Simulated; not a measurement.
# H2O2CoC2, LDA with spin-orbit coupling: a self-consistent calculation at fixed positions

Program: an electronic-structure code (development build), plane waves with its own PAW datasets. The cell is a known structure type with other elements put in, at an estimated volume. It was generated, and needn't be a real material.

## Input

Lengths are in Å, energies in eV and positions fractional. Keys for the starting density, mixing and convergence are left out.

```yaml
crystal:
  lattice:
    - [1.319346, 2.285173, 0.0]
    - [-1.319346, 2.285173, 0.0]
    - [0.0, 0.0, 28.002127]
  atoms:
    - { symbol: H, position: [0.66667, 0.66666, 0.38513] }
    - { symbol: O, position: [0.66667, 0.66666, 0.41812] }
    - { symbol: Co, position: [0.0, 0.0, 0.45845], spin: 3, spin_axis: [0.0, 0.0, 1.0] }
    - { symbol: O, position: [0.33333, 0.33334, 0.49822] }
    - { symbol: H, position: [0.33333, 0.33334, 0.53131] }
    - { symbol: C, position: [0.0, 0.0, 0.61768] }
    - { symbol: C, position: [0.33333, 0.33334, 0.61769] }
kpoints:
  mp_grid: { grid: [8, 8, 1], shift: [0.0, 0.0, 0.0] }
magnetization:
  noncollinear: true
  spin_orbit: true
scf:
  occupations: { method: fermi_dirac }
hamiltonian:
  pseudopotentials: { kind: paw_fr }
  xc: lda
basis:
  ecutwfc: 420
```

## Result

- Free energy: -6687.7805 eV per cell, -955.3972 eV per atom (its zero depends on the PAW datasets)
- Energy extrapolated to zero smearing: -6687.7288 eV per cell
- Valence electrons: 39
- k-points at the start of the run: 15
- Spin: spinor wavefunctions
- Total spin moment of the cell: about (0.0, 0.0, 0.9) μB

Electrons near each atom are the smooth valence density's integral over a sphere (radii in Å: H 0.66, O 0.95, Co 1.39, C 1.06). The spheres may overlap, only waves up to 11 Å⁻¹ are summed, and the values aren't ionic charges. The spin moments are the program's own, under a smooth weight round each atom that overlaps its neighbours', so an atom can show some of a neighbour's spin and they needn't add up to the total.

| Atom | Electrons | Spin moment (x, y, z), μB |
|---|---|---|
| H 1 | 1.16 | 0.00, 0.00, 0.06 |
| O 2 | 5.98 | 0.00, 0.00, 0.15 |
| Co 3 | 18.37 | 0.00, 0.00, 0.69 |
| O 4 | 5.98 | 0.00, 0.00, 0.17 |
| H 5 | 1.14 | 0.00, 0.00, 0.06 |
| C 6 | 4.29 | 0.00, 0.00, 0.00 |
| C 7 | 4.28 | 0.00, 0.00, 0.00 |

Long-wave Fourier components of the smooth valence density, as its integral over the cell times exp(-iG·r), in electrons:

| h k l | d, Å | Re | Im |
|---|---|---|---|
| 0 0 1 | 28.002 | -35.1 | -2.47 |
| 0 0 2 | 14.001 | 25.2 | 6.37 |
| 0 0 3 | 9.334 | -13.3 | -11.8 |
| 0 0 4 | 7.000 | 3.76 | 17.4 |
| 0 0 5 | 5.600 | 1.11 | -20.7 |
| 0 0 6 | 4.667 | -1.68 | 20.1 |
| 0 0 7 | 4.000 | 0.20 | -15.6 |
| 0 0 8 | 3.500 | 0.84 | 9.07 |
| 0 0 9 | 3.111 | -0.06 | -2.87 |
| 0 0 10 | 2.800 | -2.33 | -1.06 |
| 0 0 11 | 2.546 | 5.07 | 2.21 |
| 0 0 12 | 2.333 | -6.81 | -1.48 |
| 0 1 0 | 2.285 | 7.54 | -1.38 |
| 1 0 0 | 2.285 | 7.54 | -1.38 |

This state isn't known to be the ground state.
